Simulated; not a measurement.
# Pb4Br4F4, PBE: a self-consistent calculation at fixed positions

Program: an electronic-structure code (development build), plane waves with its own PAW datasets. The cell is a slab in vacuum. It was generated, and needn't be a real material.

## Input

Lengths are in Å, energies in eV and positions fractional. Keys for the starting density, mixing and convergence are left out.

```yaml
crystal:
  lattice:
    - [4.100231, 0.0, 0.0]
    - [-0.077443, 4.184226, 0.0]
    - [0.0, 0.0, 22.871462]
  atoms:
    - { symbol: Pb, position: [0.061685, 0.485855, 0.222916] }
    - { symbol: Pb, position: [0.080416, 0.44827, 0.538349] }
    - { symbol: Pb, position: [0.525763, 0.984462, 0.101087] }
    - { symbol: Pb, position: [0.610066, 0.948737, 0.415771] }
    - { symbol: Br, position: [0.013658, 0.494436, 0.059658] }
    - { symbol: Br, position: [0.065131, 0.473602, 0.372271] }
    - { symbol: Br, position: [0.564437, 0.004478, 0.26968] }
    - { symbol: Br, position: [0.564785, 0.992523, 0.594086] }
    - { symbol: F, position: [0.488012, 0.519513, 0.158711] }
    - { symbol: F, position: [0.557815, 0.495966, 0.480509] }
    - { symbol: F, position: [0.99409, 0.982213, 0.153001] }
    - { symbol: F, position: [0.082856, 0.991686, 0.479345] }
kpoints:
  mp_grid: { grid: [5, 4, 1], shift: [0.5, 0.5, 0.0] }
magnetization:
  spin_polarized: false
scf:
  occupations: { method: fermi_dirac, width: 0.087 }
  lower_state_search: "off"
hamiltonian:
  pseudopotentials: { kind: paw }
  xc: pbe
basis:
  ecutwfc: 420
```

## Result

- Free energy: -61999.3817 eV per cell, -5166.6151 eV per atom (its zero depends on the PAW datasets)
- Energy extrapolated to zero smearing: -61999.3817 eV per cell
- Valence electrons: 112
- k-points at the start of the run: 10
- Spin: not polarised

Electrons near each atom are the smooth valence density's integral over a sphere (radii in Å: Pb 1.40, Br 1.40, F 0.96). The spheres may overlap, only waves up to 11 Å⁻¹ are summed, and the values aren't ionic charges.

| Atom | Electrons |
|---|---|
| Pb 1 | 11.79 |
| Pb 2 | 11.80 |
| Pb 3 | 11.86 |
| Pb 4 | 11.81 |
| Br 5 | 6.12 |
| Br 6 | 6.12 |
| Br 7 | 6.11 |
| Br 8 | 6.07 |
| F 9 | 6.71 |
| F 10 | 6.70 |
| F 11 | 6.71 |
| F 12 | 6.70 |

Long-wave Fourier components of the smooth valence density, as the integral over the cell of the density times exp(-iG·r), in electrons:

| h k l | d, Å | Re | Im |
|---|---|---|---|
| 0 0 1 | 22.872 | -22.9 | -49.2 |
| 0 0 2 | 11.436 | 18.5 | -23.4 |
| 0 0 3 | 7.624 | -34.2 | -10.7 |
| 0 0 4 | 5.718 | -2.04 | 4.18 |
| 0 0 5 | 4.574 | -1.62 | -0.66 |
| 0 1 0 | 4.184 | 0.05 | 0.86 |
| 0 1 1 | 4.116 | 4.22 | 1.72 |
| 0 1 -1 | 4.116 | -0.52 | 1.86 |
| 1 0 0 | 4.099 | 0.36 | -0.34 |
| 1 0 1 | 4.035 | -1.46 | -0.26 |
| 1 0 -1 | 4.035 | -2.57 | -0.14 |
| 0 1 2 | 3.929 | 1.62 | 1.32 |
| 0 1 -2 | 3.929 | 4.13 | -2.16 |
| 1 0 2 | 3.859 | -6.22 | 0.04 |

This state isn't known to be the ground state.
